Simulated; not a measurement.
# Pd4As4S4, PBEsol: a self-consistent calculation at fixed positions

Program: an electronic-structure code (development build), plane waves with its own PAW datasets. The cell is strained, with displaced atoms. It was generated, and needn't be a real material.

## Input

Lengths are in Å, energies in eV and positions fractional. Keys for the starting density, mixing and convergence are left out.

```yaml
crystal:
  lattice:
    - [5.736553, 0.00664, 0.00504]
    - [0.00664, 5.741342, -0.01005]
    - [0.00504, -0.01005, 5.715033]
  atoms:
    - { symbol: Pd, position: [0.981613, 0.998245, 0.035407] }
    - { symbol: Pd, position: [0.499247, 0.01555, 0.5225] }
    - { symbol: Pd, position: [0.479776, 0.490842, 0.010299] }
    - { symbol: Pd, position: [0.998815, 0.505195, 0.517266] }
    - { symbol: As, position: [0.592142, 0.593587, 0.609986] }
    - { symbol: As, position: [0.901717, 0.368589, 0.096183] }
    - { symbol: As, position: [0.10779, 0.877213, 0.403186] }
    - { symbol: As, position: [0.361954, 0.134623, 0.868107] }
    - { symbol: S, position: [0.380876, 0.379811, 0.389985] }
    - { symbol: S, position: [0.104646, 0.60807, 0.900552] }
    - { symbol: S, position: [0.903573, 0.101751, 0.61945] }
    - { symbol: S, position: [0.607398, 0.86104, 0.107463] }
kpoints:
  mp_grid: { grid: [3, 3, 3], shift: [0.5, 0.0, 0.0] }
magnetization:
  spin_polarized: false
scf:
  occupations: { method: fermi_dirac, width: 0.0134 }
  lower_state_search: "off"
hamiltonian:
  pseudopotentials: { kind: paw }
  xc: pbesol
basis:
  ecutwfc: 420
```

## Result

- Free energy: -50420.7977 eV per cell, -4201.7331 eV per atom (its zero depends on the PAW datasets)
- Energy extrapolated to zero smearing: -50420.7963 eV per cell
- Valence electrons: 156
- k-points at the start of the run: 14
- Spin: not polarised

Electrons near each atom are the smooth valence density's integral over a sphere (radii in Å: Pd 1.40, As 1.40, S 1.32). The spheres may overlap, only waves up to 11 Å⁻¹ are summed, and the values aren't ionic charges.

| Atom | Electrons |
|---|---|
| Pd 1 | 17.89 |
| Pd 2 | 17.75 |
| Pd 3 | 17.86 |
| Pd 4 | 17.72 |
| As 5 | 14.38 |
| As 6 | 14.54 |
| As 7 | 14.57 |
| As 8 | 14.42 |
| S 9 | 5.72 |
| S 10 | 5.69 |
| S 11 | 5.60 |
| S 12 | 5.47 |

Long-wave Fourier components of the smooth valence density, as its integral over the cell times exp(-iG·r), in electrons:

| h k l | d, Å | Re | Im |
|---|---|---|---|
| 0 1 0 | 5.741 | -1.99 | -4.25 |
| 1 0 0 | 5.737 | 1.94 | -4.02 |
| 0 0 1 | 5.715 | -0.97 | 2.51 |
| 1 1 0 | 4.063 | 2.19 | -9.15 |
| 0 1 -1 | 4.058 | -3.95 | -14.9 |
| 1 -1 0 | 4.053 | 4.41 | -13.1 |
| 1 0 1 | 4.052 | 4.52 | -17.0 |
| 1 0 -1 | 4.045 | 0.28 | 18.5 |
| 0 1 1 | 4.043 | 1.11 | -18.7 |
| 1 1 -1 | 3.313 | 22.5 | 13.7 |
| 1 -1 1 | 3.312 | 30.4 | 10.9 |
| 1 1 1 | 3.309 | 24.8 | -13.8 |
| 1 -1 -1 | 3.300 | 23.5 | 3.93 |
| 0 2 0 | 2.871 | 47.5 | -0.52 |

This state isn't known to be the ground state.
